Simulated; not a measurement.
# Cu2F4, a composed functional: a self-consistent calculation at fixed positions

Program: an electronic-structure code (development build), plane waves with its own PAW datasets. The cell is strained, with displaced atoms. It was generated, and needn't be a real material.

## Input

Lengths are in Å, energies in eV and positions fractional. Keys for the starting density, mixing and convergence are left out.

```yaml
crystal:
  lattice:
    - [3.44637, -0.015095, -0.014185]
    - [-0.020843, 4.679821, 0.047717]
    - [0.541228, 0.045488, 4.735093]
  atoms:
    - { symbol: Cu, position: [0.988369, 0.002034, 0.002876], spin: 1.0 }
    - { symbol: Cu, position: [0.474504, 0.52673, 0.509823], spin: -1.0 }
    - { symbol: F, position: [0.945907, 0.313284, 0.278482] }
    - { symbol: F, position: [0.553752, 0.800071, 0.191531] }
    - { symbol: F, position: [0.046731, 0.720183, 0.709073] }
    - { symbol: F, position: [0.476783, 0.212228, 0.787206] }
kpoints:
  mp_grid: { grid: [3, 2, 2], shift: [0, 0, 0] }
magnetization:
  spin_polarized: true
scf:
  occupations: { method: cold, width: 0.0917 }
hamiltonian:
  pseudopotentials: { kind: paw }
  xc:
    exchange: pbe
    correlation: pbe
    exx: { coeff: 0.166, omega: 0.126 }
basis:
  ecutwfc: 420
```

## Result

The hybrid ran on the mesh above. Its free energy and density were then corrected to a 5×4×4 mesh, by adding the change that a PBE run showed between the two meshes.

- Free energy: -16480.4875 eV per cell, -2746.7479 eV per atom (its zero depends on the PAW datasets)
- Valence electrons: 66
- k-points at the start of the run: 8
- Spin: collinear
- Total spin moment of the cell: about 0.0 μB

Electrons near each atom are the smooth valence density's integral over a sphere (radii in Å: Cu 1.40, F 0.96). The spheres may overlap, only waves up to 11 Å⁻¹ are summed, and the values aren't ionic charges. The spin moments are the program's own, from other spheres that don't overlap.

| Atom | Electrons | Spin moment, μB |
|---|---|---|
| Cu 1 | 18.49 | 0.79 |
| Cu 2 | 18.42 | -0.79 |
| F 3 | 6.70 | 0.01 |
| F 4 | 6.74 | 0.01 |
| F 5 | 6.73 | -0.01 |
| F 6 | 6.71 | -0.01 |

Long-wave Fourier components of the smooth valence density, as its integral over the cell times exp(-iG·r), in electrons:

| h k l | d, Å | Re | Im |
|---|---|---|---|
| 0 0 1 | 4.737 | 1.05 | 0.85 |
| 0 1 0 | 4.679 | 0.04 | 2.75 |
| 1 0 0 | 3.425 | -0.03 | 0.05 |
| 0 1 1 | 3.363 | 31.0 | -2.87 |
| 0 1 -1 | 3.296 | 31.4 | -2.12 |
| 1 0 1 | 2.933 | 28.7 | 2.25 |
| 1 -1 0 | 2.779 | 20.6 | 4.92 |
| 1 1 0 | 2.749 | 22.7 | 1.41 |
| 1 0 -1 | 2.642 | 16.3 | 5.17 |
| 1 1 1 | 2.488 | -19.0 | 2.54 |
| 1 -1 1 | 2.481 | 18.4 | -1.01 |
| 0 0 2 | 2.368 | 9.35 | -3.76 |
| 0 2 0 | 2.340 | 9.25 | -2.29 |
| 1 -1 -1 | 2.320 | -14.2 | -2.96 |

This state isn't known to be the ground state.
